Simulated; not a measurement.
# B2Os3In, r2SCANh: a self-consistent calculation at fixed positions

Program: an electronic-structure code (development build), plane waves with its own PAW datasets. The cell is a known structure type with other elements put in, at an estimated volume. It was generated, and needn't be a real material.

## Input

Lengths are in Å, energies in eV and positions fractional. Keys for the starting density, mixing and convergence are left out.

```yaml
crystal:
  lattice:
    - [5.440706, 0.0, 0.0]
    - [-2.720353, 4.711791, 0.0]
    - [0.0, 0.0, 3.055972]
  atoms:
    - { symbol: B, position: [0.3333, 0.6667, 0.0] }
    - { symbol: B, position: [0.6666, 0.3333, 0.0] }
    - { symbol: Os, position: [0.5, 0.0, 0.5] }
    - { symbol: Os, position: [0.5, 0.5, 0.5] }
    - { symbol: Os, position: [0.0, 0.5, 0.5] }
    - { symbol: In, position: [0.0, 0.0, 0.0] }
kpoints:
  mp_grid: { grid: [2, 2, 4], shift: [0, 0, 0] }
magnetization:
  spin_polarized: false
scf:
  occupations: { method: fermi_dirac, width: 0.1085 }
hamiltonian:
  pseudopotentials: { kind: paw }
  xc: r2scanh
basis:
  ecutwfc: 500
```

## Result

The hybrid ran on the mesh above. Its free energy and density were then corrected to a 4×4×6 mesh, by adding the change that an r2SCAN run showed between the two meshes.

- Free energy: -40111.1068 eV per cell, -6685.1845 eV per atom (its zero depends on the PAW datasets)
- Valence electrons: 67
- k-points at the start of the run: 9
- Spin: not polarised

Electrons near each atom are the smooth valence density's integral over a sphere (radii in Å: B 1.15, Os 1.40, In 1.40). The spheres may overlap, only waves up to 11 Å⁻¹ are summed, and the values aren't ionic charges.

| Atom | Electrons |
|---|---|
| B 1 | 3.33 |
| B 2 | 3.33 |
| Os 3 | 15.25 |
| Os 4 | 15.25 |
| Os 5 | 15.25 |
| In 6 | 11.29 |

Long-wave Fourier components of the smooth valence density, as its integral over the cell times exp(-iG·r), in electrons:

| h k l | d, Å | Re | Im |
|---|---|---|---|
| 0 1 0 | 4.712 | -4.66 | 0.00 |
| 1 0 0 | 4.712 | -4.66 | 0.00 |
| 1 -1 0 | 4.712 | -4.66 | 0.00 |
| 0 0 1 | 3.056 | -17.3 | 0.00 |
| 1 1 0 | 2.720 | 0.85 | 0.00 |
| 1 -2 0 | 2.720 | 0.85 | 0.00 |
| 2 -1 0 | 2.720 | 0.85 | 0.00 |
| 0 1 1 | 2.564 | 13.0 | 0.00 |
| 0 1 -1 | 2.564 | 13.0 | 0.00 |
| 1 0 1 | 2.564 | 13.0 | 0.00 |
| 1 0 -1 | 2.564 | 13.0 | 0.00 |
| 1 -1 1 | 2.564 | 13.0 | 0.00 |
| 1 -1 -1 | 2.564 | 13.0 | 0.00 |
| 0 2 0 | 2.356 | 25.2 | 0.00 |

This state isn't known to be the ground state.
